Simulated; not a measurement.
# I6CsBr, PBE: a self-consistent calculation at fixed positions

Program: an electronic-structure code (development build), plane waves with its own PAW datasets. The cell is a known structure type with other elements put in, at an estimated volume. It was generated, and needn't be a real material.

## Input

Lengths are in Å, energies in eV and positions fractional. Keys for the starting density, mixing and convergence are left out.

```yaml
crystal:
  lattice:
    - [7.025775, 0.0, 0.0]
    - [-0.795457, 6.980599, 0.0]
    - [-0.795457, -0.891253, 6.923473]
  atoms:
    - { symbol: I, position: [0.0778, 0.8089, 0.7042] }
    - { symbol: I, position: [0.7042, 0.0778, 0.8089] }
    - { symbol: I, position: [0.8089, 0.7042, 0.0778] }
    - { symbol: I, position: [0.9222, 0.1911, 0.2958] }
    - { symbol: I, position: [0.2958, 0.9222, 0.1911] }
    - { symbol: I, position: [0.1911, 0.2958, 0.9222] }
    - { symbol: Cs, position: [0.5, 0.5, 0.5] }
    - { symbol: Br, position: [0.0, 0.0, 0.0] }
kpoints:
  mp_grid: { grid: [3, 3, 3], shift: [0.0, 0.0, 0.0] }
magnetization:
  spin_polarized: false
scf:
  occupations: { method: methfessel_paxton, width: 0.0982 }
  lower_state_search: "off"
hamiltonian:
  pseudopotentials: { kind: paw }
  xc: pbe
basis:
  ecutwfc: 420
```

## Result

- Free energy: -53528.2771 eV per cell, -6691.0346 eV per atom (its zero depends on the PAW datasets)
- Energy extrapolated to zero smearing: -53528.2771 eV per cell
- Valence electrons: 118
- k-points at the start of the run: 6
- Spin: not polarised

Electrons near each atom are the smooth valence density's integral over a sphere (radii in Å: I 1.40, Cs 1.40, Br 1.40). The spheres may overlap, only waves up to 11 Å⁻¹ are summed, and the values aren't ionic charges.

| Atom | Electrons |
|---|---|
| I 1 | 15.16 |
| I 2 | 15.16 |
| I 3 | 15.16 |
| I 4 | 15.16 |
| I 5 | 15.16 |
| I 6 | 15.16 |
| Cs 7 | 6.66 |
| Br 8 | 6.70 |

Long-wave Fourier components of the smooth valence density, as its integral over the cell times exp(-iG·r), in electrons:

| h k l | d, Å | Re | Im |
|---|---|---|---|
| 0 1 0 | 6.923 | 28.0 | 0.00 |
| 1 0 0 | 6.923 | 28.0 | 0.00 |
| 0 0 1 | 6.923 | 28.0 | 0.00 |
| 0 1 -1 | 5.242 | 9.98 | 0.00 |
| 1 0 -1 | 5.242 | 9.98 | 0.00 |
| 1 -1 0 | 5.242 | 9.98 | 0.00 |
| 1 1 0 | 4.610 | 8.58 | 0.00 |
| 0 1 1 | 4.610 | 8.58 | 0.00 |
| 1 0 1 | 4.610 | 8.58 | 0.00 |
| 1 1 -1 | 4.179 | 11.1 | 0.00 |
| 1 -1 1 | 4.179 | 11.1 | 0.00 |
| 1 -1 -1 | 4.179 | 11.1 | 0.00 |
| 1 1 1 | 3.568 | -58.8 | 0.00 |
| 0 2 0 | 3.462 | -16.0 | 0.00 |

This state isn't known to be the ground state.
